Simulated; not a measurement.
# F6TlCs3, PBE: a self-consistent calculation at fixed positions

Program: an electronic-structure code (development build), plane waves with its own PAW datasets. The cell is disordered. It was generated, and needn't be a real material.

## Input

Lengths are in Å, energies in eV and positions fractional. Keys for the starting density, mixing and convergence are left out.

```yaml
crystal:
  lattice:
    - [5.941247, 0.178186, -0.810234]
    - [-0.280259, 5.83937, -0.467269]
    - [-0.26115, 0.096892, 6.709011]
  atoms:
    - { symbol: F, position: [0.142639, 0.443087, 0.806421] }
    - { symbol: F, position: [0.505784, 0.669534, 0.34432] }
    - { symbol: F, position: [0.495566, 0.60095, 0.089831] }
    - { symbol: F, position: [0.270849, 0.40569, 0.483408] }
    - { symbol: Tl, position: [0.260928, 0.162932, 0.203922] }
    - { symbol: F, position: [0.583878, 0.072917, 0.091192] }
    - { symbol: F, position: [0.714229, 0.706571, 0.763009] }
    - { symbol: Cs, position: [0.270813, 0.888944, 0.715998] }
    - { symbol: Cs, position: [0.976305, 0.657714, 0.153939] }
    - { symbol: Cs, position: [0.740079, 0.278098, 0.544157] }
kpoints:
  mp_grid: { grid: [3, 3, 3], shift: [0.0, 0.0, 0.5] }
magnetization:
  spin_polarized: false
scf:
  occupations: { method: fermi_dirac }
  lower_state_search: "off"
hamiltonian:
  pseudopotentials: { kind: paw }
  xc: pbe
basis:
  ecutwfc: 420
```

## Result

- Free energy: -33306.9792 eV per cell, -3330.6979 eV per atom (its zero depends on the PAW datasets)
- Energy extrapolated to zero smearing: -33306.8723 eV per cell
- Valence electrons: 82
- k-points at the start of the run: 14
- Spin: not polarised

Electrons near each atom are the smooth valence density's integral over a sphere (radii in Å: F 0.96, Tl 1.40, Cs 1.40). The spheres may overlap, only waves up to 11 Å⁻¹ are summed, and the values aren't ionic charges.

| Atom | Electrons |
|---|---|
| F 1 | 6.59 |
| F 2 | 6.50 |
| F 3 | 6.49 |
| F 4 | 6.63 |
| Tl 5 | 11.22 |
| F 6 | 6.63 |
| F 7 | 6.60 |
| Cs 8 | 6.69 |
| Cs 9 | 6.71 |
| Cs 10 | 6.70 |

Long-wave Fourier components of the smooth valence density, as its integral over the cell times exp(-iG·r), in electrons:

| h k l | d, Å | Re | Im |
|---|---|---|---|
| 0 0 1 | 6.599 | 2.83 | -7.87 |
| 1 0 0 | 5.907 | -12.8 | -11.5 |
| 0 1 0 | 5.852 | -10.4 | 1.25 |
| 1 0 -1 | 4.839 | 4.14 | -8.31 |
| 0 1 -1 | 4.528 | 10.6 | 8.91 |
| 0 1 1 | 4.242 | -0.14 | 1.63 |
| 1 -1 0 | 4.196 | 7.21 | 5.78 |
| 1 1 0 | 4.120 | -13.2 | -3.07 |
| 1 0 1 | 4.064 | -6.27 | 11.2 |
| 1 1 -1 | 3.792 | -8.02 | 1.85 |
| 1 -1 -1 | 3.670 | 1.44 | 3.02 |
| 1 -1 1 | 3.424 | -4.43 | -10.2 |
| 0 0 2 | 3.300 | -9.62 | -10.1 |
| 1 1 1 | 3.258 | -7.69 | 0.03 |

This state isn't known to be the ground state.
